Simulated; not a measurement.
# Cl4Ni2, a composed functional: a self-consistent calculation at fixed positions

Program: an electronic-structure code (development build), plane waves with its own PAW datasets. The cell is a known structure type with other elements put in, at an estimated volume. It was generated, and needn't be a real material.

## Input

Lengths are in Å, energies in eV and positions fractional. Keys for the starting density, mixing and convergence are left out.

```yaml
crystal:
  lattice:
    - [0.0, 5.29495474, 0.0]
    - [5.29495474, 0.0, 0.0]
    - [2.64747687, 2.64747687, -5.06640185]
  atoms:
    - { symbol: Cl, position: [0.375, 0.375, 0.75] }
    - { symbol: Cl, position: [0.625, 0.125, 0.25] }
    - { symbol: Cl, position: [0.875, 0.875, 0.75] }
    - { symbol: Cl, position: [0.125, 0.625, 0.25] }
    - { symbol: Ni, position: [0.0, 0.0, 0.0] }
    - { symbol: Ni, position: [0.75, 0.25, 0.5] }
kpoints:
  mp_grid: { grid: [4, 4, 4], shift: [0.0, 0.0, 0.0] }
magnetization:
  spin_polarized: false
scf:
  occupations: { method: fermi_dirac }
  lower_state_search: "off"
hamiltonian:
  pseudopotentials: { kind: paw }
  xc: { exchange: rpw86, correlation: lda }
basis:
  ecutwfc: 420
```

## Result

- Free energy: -16251.3712 eV per cell, -2708.5619 eV per atom (its zero depends on the PAW datasets)
- Energy extrapolated to zero smearing: -16251.1892 eV per cell
- Valence electrons: 64
- k-points at the start of the run: 13
- Spin: not polarised

Electrons near each atom are the smooth valence density's integral over a sphere (radii in Å: Cl 1.28, Ni 1.38). The spheres may overlap, only waves up to 11 Å⁻¹ are summed, and the values aren't ionic charges.

| Atom | Electrons |
|---|---|
| Cl 1 | 6.23 |
| Cl 2 | 6.23 |
| Cl 3 | 6.23 |
| Cl 4 | 6.23 |
| Ni 5 | 17.52 |
| Ni 6 | 17.52 |

Long-wave Fourier components of the smooth valence density, as the integral over the cell of the density times exp(-iG·r), in electrons:

| h k l | d, Å | Re | Im |
|---|---|---|---|
| 0 1 0 | 4.693 | 15.7 | -15.7 |
| 1 0 0 | 4.693 | 15.7 | 15.7 |
| 0 1 1 | 4.693 | 15.7 | 15.7 |
| 1 0 1 | 4.693 | 15.7 | -15.7 |
| 1 1 0 | 3.011 | 27.1 | 14.1 |
| 1 1 2 | 3.011 | 27.1 | -14.1 |
| 1 -1 1 | 3.011 | 27.1 | 14.1 |
| 1 -1 -1 | 3.011 | 27.1 | -14.1 |
| 0 1 2 | 2.848 | 13.1 | -13.1 |
| 0 1 -1 | 2.848 | 13.1 | 13.1 |
| 1 0 2 | 2.848 | 13.1 | 13.1 |
| 1 0 -1 | 2.848 | 13.1 | -13.1 |
| 0 2 1 | 2.647 | 14.0 | 0.00 |
| 2 0 1 | 2.647 | 14.0 | 0.00 |

This state isn't known to be the ground state. Spin polarisation was switched off, and a magnetic state may lie much lower.
